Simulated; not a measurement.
# Sc2O4Cu2, r2SCAN +U: a self-consistent calculation at fixed positions

Program: an electronic-structure code (development build), plane waves with its own PAW datasets. The cell matches entry 1539824 of the Crystallography Open Database, at 0.997 times its volume per atom.

## Input

Lengths are in Å, energies in eV and positions fractional. Keys for the starting density, mixing and convergence are left out.

```yaml
crystal:
  lattice:
    - [0.0, 1.85484546, 11.38275193]
    - [-1.60635176, -0.92743272, 11.38275193]
    - [1.60635176, -0.92743272, 11.38275193]
  atoms:
    - { symbol: Sc, position: [0.25, 0.25, 0.25] }
    - { symbol: Sc, position: [0.75, 0.75, 0.75] }
    - { symbol: O, position: [0.0526, 0.0526, 0.0526] }
    - { symbol: O, position: [0.5526, 0.5526, 0.5526] }
    - { symbol: O, position: [0.4474, 0.4474, 0.4474] }
    - { symbol: O, position: [0.9474, 0.9474, 0.9474] }
    - { symbol: Cu, position: [0.0, 0.0, 0.0] }
    - { symbol: Cu, position: [0.5, 0.5, 0.5] }
kpoints:
  mp_grid: { grid: [6, 6, 6], shift: [0.0, 0.0, 0.0] }
magnetization:
  spin_polarized: false
scf:
  occupations: { method: gaussian, width: 0.022 }
hamiltonian:
  pseudopotentials: { kind: paw }
  xc: r2scan
  hubbard:
    projectors: all-electron-ortho-atomic
    sites: [{ species: Cu, l: d, u_eff: 4.64 }]
basis:
  ecutwfc: 500
```

## Result

- Free energy: -19827.0289 eV per cell, -2478.3786 eV per atom (its zero depends on the PAW datasets)
- Energy extrapolated to zero smearing: -19827.0289 eV per cell
- Valence electrons: 84
- k-points at the start of the run: 32
- Spin: not polarised

Electrons near each atom are the smooth valence density's integral over a sphere (radii in Å: Sc 1.40, O 0.95, Cu 1.40). The spheres may overlap, only waves up to 11 Å⁻¹ are summed, and the values aren't ionic charges.

| Atom | Electrons |
|---|---|
| Sc 1 | 9.84 |
| Sc 2 | 9.84 |
| O 3 | 5.82 |
| O 4 | 5.82 |
| O 5 | 5.82 |
| O 6 | 5.82 |
| Cu 7 | 19.26 |
| Cu 8 | 19.26 |

Eigenvalues of the Hubbard occupation matrices (for one spin):

- Cu 7 3d: 0.88 0.99 0.99 1.00 1.00
- Cu 8 3d: 0.88 0.99 0.99 1.00 1.00

Long-wave Fourier components of the smooth valence density, as its integral over the cell times exp(-iG·r), in electrons:

| h k l | d, Å | Re | Im |
|---|---|---|---|
| 2 2 2 | 5.691 | 7.89 | 0.00 |
| 4 4 4 | 2.846 | 28.8 | 0.00 |
| 1 0 1 | 2.746 | 29.8 | 0.00 |
| 1 1 0 | 2.746 | 29.8 | 0.00 |
| 0 1 1 | 2.746 | 29.8 | 0.00 |
| 1 1 2 | 2.645 | 42.6 | 0.00 |
| 1 2 1 | 2.645 | 42.6 | 0.00 |
| 2 1 1 | 2.645 | 42.6 | 0.00 |
| 2 3 3 | 2.331 | 22.4 | 0.00 |
| 3 2 3 | 2.331 | 22.4 | 0.00 |
| 3 3 2 | 2.331 | 22.4 | 0.00 |
| 3 3 4 | 2.157 | 1.90 | 0.00 |
| 3 4 3 | 2.157 | 1.90 | 0.00 |
| 4 3 3 | 2.157 | 1.90 | 0.00 |

This state isn't known to be the ground state.
